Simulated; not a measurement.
# Tb3Ge4Cu4, r2SCAN: a self-consistent calculation at fixed positions

Program: an electronic-structure code (development build), plane waves with its own PAW datasets. The cell is strained, with displaced atoms. It was generated, and needn't be a real material.

## Input

Lengths are in Å, energies in eV and positions fractional. Keys for the starting density, mixing and convergence are left out.

```yaml
crystal:
  lattice:
    - [-0.032198, 0.050483, 4.188837]
    - [-0.000434, -6.639595, -0.079797]
    - [7.032928, 3.295011, -2.107955]
  atoms:
    - { symbol: Tb, position: [0.124332, 0.135405, 0.288119] }
    - { symbol: Tb, position: [0.817297, 0.870208, 0.738425] }
    - { symbol: Tb, position: [0.962337, 0.462247, 0.986774] }
    - { symbol: Ge, position: [0.245102, 0.704276, 0.428978] }
    - { symbol: Ge, position: [0.747089, 0.281218, 0.565417] }
    - { symbol: Cu, position: [0.319246, 0.067645, 0.632579] }
    - { symbol: Cu, position: [0.597596, 0.868189, 0.34755] }
    - { symbol: Cu, position: [0.362391, 0.503745, 0.666713] }
    - { symbol: Cu, position: [0.696387, 0.497494, 0.331736] }
    - { symbol: Ge, position: [0.440931, 0.812403, 0.983007] }
    - { symbol: Ge, position: [0.44852, 0.200116, 0.009102] }
kpoints:
  mp_grid: { grid: [5, 3, 3], shift: [0.5, 0.5, 0.5] }
magnetization:
  spin_polarized: false
scf:
  occupations: { method: fermi_dirac, width: 0.0446 }
  lower_state_search: standard
hamiltonian:
  pseudopotentials: { kind: paw }
  xc: r2scan
basis:
  ecutwfc: 500
```

## Result

- Free energy: -73595.4990 eV per cell, -6690.4999 eV per atom (its zero depends on the PAW datasets)
- Energy extrapolated to zero smearing: -73595.4743 eV per cell
- Valence electrons: 189
- k-points at the start of the run: 23
- Spin: not polarised

Electrons near each atom are the smooth valence density's integral over a sphere (radii in Å: Tb 1.40, Ge 1.40, Cu 1.40). The spheres may overlap, only waves up to 11 Å⁻¹ are summed, and the values aren't ionic charges.

| Atom | Electrons |
|---|---|
| Tb 1 | 16.85 |
| Tb 2 | 16.91 |
| Tb 3 | 16.84 |
| Ge 4 | 13.42 |
| Ge 5 | 13.27 |
| Cu 6 | 18.80 |
| Cu 7 | 18.86 |
| Cu 8 | 18.73 |
| Cu 9 | 18.75 |
| Ge 10 | 13.13 |
| Ge 11 | 13.28 |

Long-wave Fourier components of the smooth valence density, as its integral over the cell times exp(-iG·r), in electrons:

| h k l | d, Å | Re | Im |
|---|---|---|---|
| 0 0 1 | 7.016 | -26.3 | 0.58 |
| 0 1 -1 | 6.002 | -5.38 | -6.86 |
| 0 1 0 | 6.000 | 1.52 | 1.01 |
| 1 0 -1 | 4.030 | -1.15 | 2.26 |
| 1 0 0 | 3.996 | -27.8 | -3.84 |
| 0 1 -2 | 3.824 | 15.0 | -4.59 |
| 0 1 1 | 3.823 | -2.21 | -1.60 |
| 1 -1 0 | 3.581 | -3.10 | -0.18 |
| 0 0 2 | 3.508 | 0.59 | 6.75 |
| 1 1 -1 | 3.504 | 10.9 | 0.09 |
| 0 2 -1 | 3.319 | -0.66 | -0.38 |
| 1 -1 -1 | 3.206 | -8.83 | -4.75 |
| 1 -1 1 | 3.173 | -12.2 | 2.83 |
| 1 1 -2 | 3.151 | -22.6 | 4.28 |

This state isn't known to be the ground state.
